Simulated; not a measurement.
# NaAu4As3, r2SCAN: a self-consistent calculation at fixed positions

Program: an electronic-structure code (development build), plane waves with its own PAW datasets. The cell is a known structure type with other elements put in, then strained and with its atoms displaced. It was generated, and needn't be a real material.

## Input

Lengths are in Å, energies in eV and positions fractional. Keys for the starting density, mixing and convergence are left out.

```yaml
crystal:
  lattice:
    - [2.149385, 3.729948, -0.002468]
    - [-2.138385, 3.723598, -0.015296]
    - [0.030033, -2.511459, 11.242564]
  atoms:
    - { symbol: Na, position: [0.512718, 0.501561, 0.502068] }
    - { symbol: Au, position: [0.072467, 0.12597, 0.279328] }
    - { symbol: Au, position: [0.968194, 0.899625, 0.726676] }
    - { symbol: Au, position: [0.321971, 0.233465, 0.892657] }
    - { symbol: Au, position: [0.709755, 0.684659, 0.08769] }
    - { symbol: As, position: [0.232231, 0.193779, 0.682688] }
    - { symbol: As, position: [0.808567, 0.754336, 0.317548] }
    - { symbol: As, position: [0.011848, 0.986605, 0.979263] }
kpoints:
  mp_grid: { grid: [5, 5, 2], shift: [0.5, 0.5, 0.0] }
magnetization:
  spin_polarized: false
scf:
  occupations: { method: fermi_dirac }
  lower_state_search: "off"
hamiltonian:
  pseudopotentials: { kind: paw }
  xc: r2scan
basis:
  ecutwfc: 500
```

## Result

- Free energy: -68735.6663 eV per cell, -8591.9583 eV per atom (its zero depends on the PAW datasets)
- Energy extrapolated to zero smearing: -68735.6070 eV per cell
- Valence electrons: 130
- k-points at the start of the run: 26
- Spin: not polarised

Electrons near each atom are the smooth valence density's integral over a sphere (radii in Å: Na 1.40, Au 1.40, As 1.40). The spheres may overlap, only waves up to 11 Å⁻¹ are summed, and the values aren't ionic charges.

| Atom | Electrons |
|---|---|
| Na 1 | 8.18 |
| Au 2 | 17.94 |
| Au 3 | 18.02 |
| Au 4 | 17.99 |
| Au 5 | 17.79 |
| As 6 | 14.43 |
| As 7 | 14.23 |
| As 8 | 13.98 |

Long-wave Fourier components of the smooth valence density, as its integral over the cell times exp(-iG·r), in electrons:

| h k l | d, Å | Re | Im |
|---|---|---|---|
| 0 0 1 | 11.236 | 17.6 | 3.94 |
| 0 0 2 | 5.618 | -16.8 | 5.69 |
| 0 0 3 | 3.745 | 31.1 | 2.43 |
| 1 1 -1 | 3.706 | 12.6 | -5.94 |
| 1 0 0 | 3.700 | 25.7 | -3.29 |
| 0 1 0 | 3.687 | 24.8 | -1.01 |
| 1 1 0 | 3.635 | -12.1 | -7.81 |
| 1 0 -1 | 3.632 | -21.5 | 3.17 |
| 0 1 -1 | 3.631 | -7.66 | -8.53 |
| 1 1 -2 | 3.414 | 21.8 | 1.09 |
| 1 0 1 | 3.408 | 29.1 | -0.67 |
| 0 1 1 | 3.388 | 25.8 | 10.6 |
| 0 1 -2 | 3.262 | -31.4 | -2.08 |
| 1 1 1 | 3.255 | -27.5 | 2.57 |

This state isn't known to be the ground state.
